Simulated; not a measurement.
# Cu4Ru3Ge4, r2SCAN: a self-consistent calculation at fixed positions

Program: an electronic-structure code (development build), plane waves with its own PAW datasets. The cell is a known structure type with other elements put in, then strained and with its atoms displaced. It was generated, and needn't be a real material.

## Input

Lengths are in Å, energies in eV and positions fractional. Keys for the starting density, mixing and convergence are left out.

```yaml
crystal:
  lattice:
    - [0.023362, 0.008822, 3.923916]
    - [0.153528, -6.240528, -0.014073]
    - [6.422127, 2.956024, -1.916121]
  atoms:
    - { symbol: Cu, position: [0.328979, 0.140178, 0.654404] }
    - { symbol: Cu, position: [0.675375, 0.866009, 0.332848] }
    - { symbol: Cu, position: [0.331829, 0.510306, 0.660203] }
    - { symbol: Cu, position: [0.663479, 0.478152, 0.347733] }
    - { symbol: Ru, position: [0.119301, 0.124345, 0.249405] }
    - { symbol: Ru, position: [0.85858, 0.87932, 0.739039] }
    - { symbol: Ge, position: [0.486946, 0.807858, 0.001849] }
    - { symbol: Ge, position: [0.508692, 0.198176, 0.001893] }
    - { symbol: Ge, position: [0.221164, 0.717786, 0.431985] }
    - { symbol: Ge, position: [0.802193, 0.283473, 0.578202] }
    - { symbol: Ru, position: [0.000805, 0.503374, 0.005024] }
kpoints:
  mp_grid: { grid: [5, 3, 3], shift: [0.0, 0.0, 0.5] }
magnetization:
  spin_polarized: false
scf:
  occupations: { method: fermi_dirac }
  lower_state_search: "off"
hamiltonian:
  pseudopotentials: { kind: paw }
  xc: r2scan
basis:
  ecutwfc: 500
```

## Result

- Free energy: -61405.4945 eV per cell, -5582.3177 eV per atom (its zero depends on the PAW datasets)
- Energy extrapolated to zero smearing: -61405.3917 eV per cell
- Valence electrons: 180
- k-points at the start of the run: 23
- Spin: not polarised

Electrons near each atom are the smooth valence density's integral over a sphere (radii in Å: Cu 1.40, Ru 1.40, Ge 1.40). The spheres may overlap, only waves up to 11 Å⁻¹ are summed, and the values aren't ionic charges.

| Atom | Electrons |
|---|---|
| Cu 1 | 19.04 |
| Cu 2 | 19.01 |
| Cu 3 | 18.94 |
| Cu 4 | 18.89 |
| Ru 5 | 14.89 |
| Ru 6 | 14.86 |
| Ge 7 | 13.21 |
| Ge 8 | 13.16 |
| Ge 9 | 13.28 |
| Ge 10 | 13.36 |
| Ru 11 | 14.94 |

Long-wave Fourier components of the smooth valence density, as its integral over the cell times exp(-iG·r), in electrons:

| h k l | d, Å | Re | Im |
|---|---|---|---|
| 0 0 1 | 6.504 | -22.7 | -0.32 |
| 0 1 0 | 5.733 | -2.70 | -1.78 |
| 0 1 -1 | 5.518 | -5.42 | 2.15 |
| 1 0 0 | 3.769 | -19.8 | 0.31 |
| 1 0 -1 | 3.744 | -19.3 | 0.43 |
| 0 1 1 | 3.645 | 16.9 | -0.14 |
| 0 1 -2 | 3.481 | 14.3 | 1.34 |
| 1 -1 0 | 3.328 | 5.82 | 2.50 |
| 1 1 -1 | 3.313 | 4.98 | 1.37 |
| 0 0 2 | 3.252 | -2.58 | -3.94 |
| 0 2 -1 | 3.117 | -8.89 | -0.70 |
| 1 1 0 | 2.997 | -9.29 | 0.74 |
| 1 -1 -1 | 2.982 | -12.7 | -0.41 |
| 1 -1 1 | 2.944 | -13.6 | 0.22 |

This state isn't known to be the ground state.
